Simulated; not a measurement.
# Mg16S15, PBE: a self-consistent calculation at fixed positions

Program: an electronic-structure code (development build), plane waves with its own PAW datasets. The cell is a crystal's, with a point defect. It was generated, and needn't be a real material.

## Input

Lengths are in Å, energies in eV and positions fractional. Keys for the starting density, mixing and convergence are left out.

```yaml
crystal:
  lattice:
    - [-5.14860459, 5.14860459, 5.14860459]
    - [5.14860459, -5.14860459, 5.14860459]
    - [5.14860459, 5.14860459, -5.14860459]
  atoms:
    - { symbol: Mg, position: [0.994147086, 0.994147086, 0.0], spin: 0.1667 }
    - { symbol: Mg, position: [0.994147086, 0.25, 0.744147086], spin: 0.1667 }
    - { symbol: Mg, position: [0.0, 0.5, 0.5] }
    - { symbol: Mg, position: [0.0, 0.75, 0.25] }
    - { symbol: Mg, position: [0.25, 0.994147086, 0.744147086], spin: 0.1667 }
    - { symbol: Mg, position: [0.25, 0.25, 0.5] }
    - { symbol: Mg, position: [0.25, 0.505852914, 0.255852914], spin: 0.1667 }
    - { symbol: Mg, position: [0.25, 0.75, 0.0] }
    - { symbol: Mg, position: [0.5, 0.0, 0.5] }
    - { symbol: Mg, position: [0.505852914, 0.25, 0.255852914], spin: 0.1667 }
    - { symbol: Mg, position: [0.505852914, 0.505852914, 0.0], spin: 0.1667 }
    - { symbol: Mg, position: [0.5, 0.75, 0.75] }
    - { symbol: Mg, position: [0.75, 0.0, 0.25] }
    - { symbol: Mg, position: [0.75, 0.25, 0.0] }
    - { symbol: Mg, position: [0.75, 0.5, 0.75] }
    - { symbol: Mg, position: [0.75, 0.75, 0.5] }
    - { symbol: S, position: [0.5, 0.5, 0.5] }
    - { symbol: S, position: [0.5, 0.75, 0.25] }
    - { symbol: S, position: [0.5, 0.0, 0.0] }
    - { symbol: S, position: [0.5, 0.25, 0.75] }
    - { symbol: S, position: [0.75, 0.5, 0.25] }
    - { symbol: S, position: [0.75, 0.75, 0.0] }
    - { symbol: S, position: [0.75, 0.0, 0.75] }
    - { symbol: S, position: [0.75, 0.25, 0.5] }
    - { symbol: S, position: [0.0, 0.5, 0.0] }
    - { symbol: S, position: [0.0, 0.75, 0.75] }
    - { symbol: S, position: [0.0, 0.0, 0.5] }
    - { symbol: S, position: [0.0, 0.25, 0.25] }
    - { symbol: S, position: [0.25, 0.5, 0.75] }
    - { symbol: S, position: [0.25, 0.75, 0.5] }
    - { symbol: S, position: [0.25, 0.0, 0.25] }
kpoints:
  mp_grid: { grid: [3, 3, 3], shift: [0.0, 0.0, 0.0] }
magnetization:
  spin_polarized: true
scf:
  occupations: { method: fermi_dirac }
hamiltonian:
  pseudopotentials: { kind: paw }
  xc: pbe
basis:
  ecutwfc: 420
total_charge: 1
```

## Result

- Free energy: -44361.8041 eV per cell, -1431.0259 eV per atom (its zero depends on the PAW datasets)
- Energy extrapolated to zero smearing: -44361.7978 eV per cell
- Valence electrons: 249
- k-points at the start of the run: 4
- Spin: collinear

Electrons near each atom are the smooth valence density's integral over a sphere (radii in Å: Mg 1.40, S 1.32). The spheres may overlap, only waves up to 11 Å⁻¹ are summed, and the values aren't ionic charges. The spin moments are the program's own, from other spheres that don't overlap.

| Atom | Electrons | Spin moment, μB |
|---|---|---|
| Mg 1 | 8.96 | 0.01 |
| Mg 2 | 8.96 | 0.01 |
| Mg 3 | 9.01 | 0.00 |
| Mg 4 | 9.01 | 0.00 |
| Mg 5 | 8.96 | 0.01 |
| Mg 6 | 9.01 | 0.00 |
| Mg 7 | 8.96 | 0.01 |
| Mg 8 | 9.01 | 0.00 |
| Mg 9 | 9.01 | 0.00 |
| Mg 10 | 8.96 | 0.01 |
| Mg 11 | 8.96 | 0.01 |
| Mg 12 | 9.01 | 0.00 |
| Mg 13 | 9.01 | 0.00 |
| Mg 14 | 9.01 | 0.00 |
| Mg 15 | 9.01 | 0.00 |
| Mg 16 | 9.01 | 0.00 |
| S 17 | 5.49 | 0.01 |
| S 18 | 5.49 | 0.01 |
| S 19 | 5.49 | 0.01 |
| S 20 | 5.49 | 0.01 |
| S 21 | 5.49 | 0.01 |
| S 22 | 5.51 | 0.01 |
| S 23 | 5.49 | 0.01 |
| S 24 | 5.51 | 0.01 |
| S 25 | 5.49 | 0.01 |
| S 26 | 5.49 | 0.01 |
| S 27 | 5.49 | 0.01 |
| S 28 | 5.49 | 0.01 |
| S 29 | 5.49 | 0.01 |
| S 30 | 5.51 | 0.01 |
| S 31 | 5.49 | 0.01 |

Long-wave Fourier components of the smooth valence density, as its integral over the cell times exp(-iG·r), in electrons:

| h k l | d, Å | Re | Im |
|---|---|---|---|
| 0 0 1 | 7.281 | -6.70 | 0.00 |
| 0 1 0 | 7.281 | 0.00 | 6.70 |
| 0 1 -1 | 7.281 | 0.00 | 6.70 |
| 1 0 0 | 7.281 | 0.00 | 6.70 |
| 1 0 -1 | 7.281 | 0.00 | 6.70 |
| 1 -1 0 | 7.281 | -6.70 | 0.00 |
| 1 1 -1 | 5.149 | 4.68 | 0.00 |
| 1 -1 1 | 5.149 | -4.68 | 0.00 |
| 1 -1 -1 | 5.149 | -4.68 | 0.00 |
| 0 1 1 | 4.204 | 0.00 | 5.25 |
| 0 1 -2 | 4.204 | 0.00 | 5.25 |
| 0 2 -1 | 4.204 | 5.25 | 0.00 |
| 1 0 1 | 4.204 | 0.00 | 5.25 |
| 1 0 -2 | 4.204 | 0.00 | 5.25 |

This state isn't known to be the ground state.
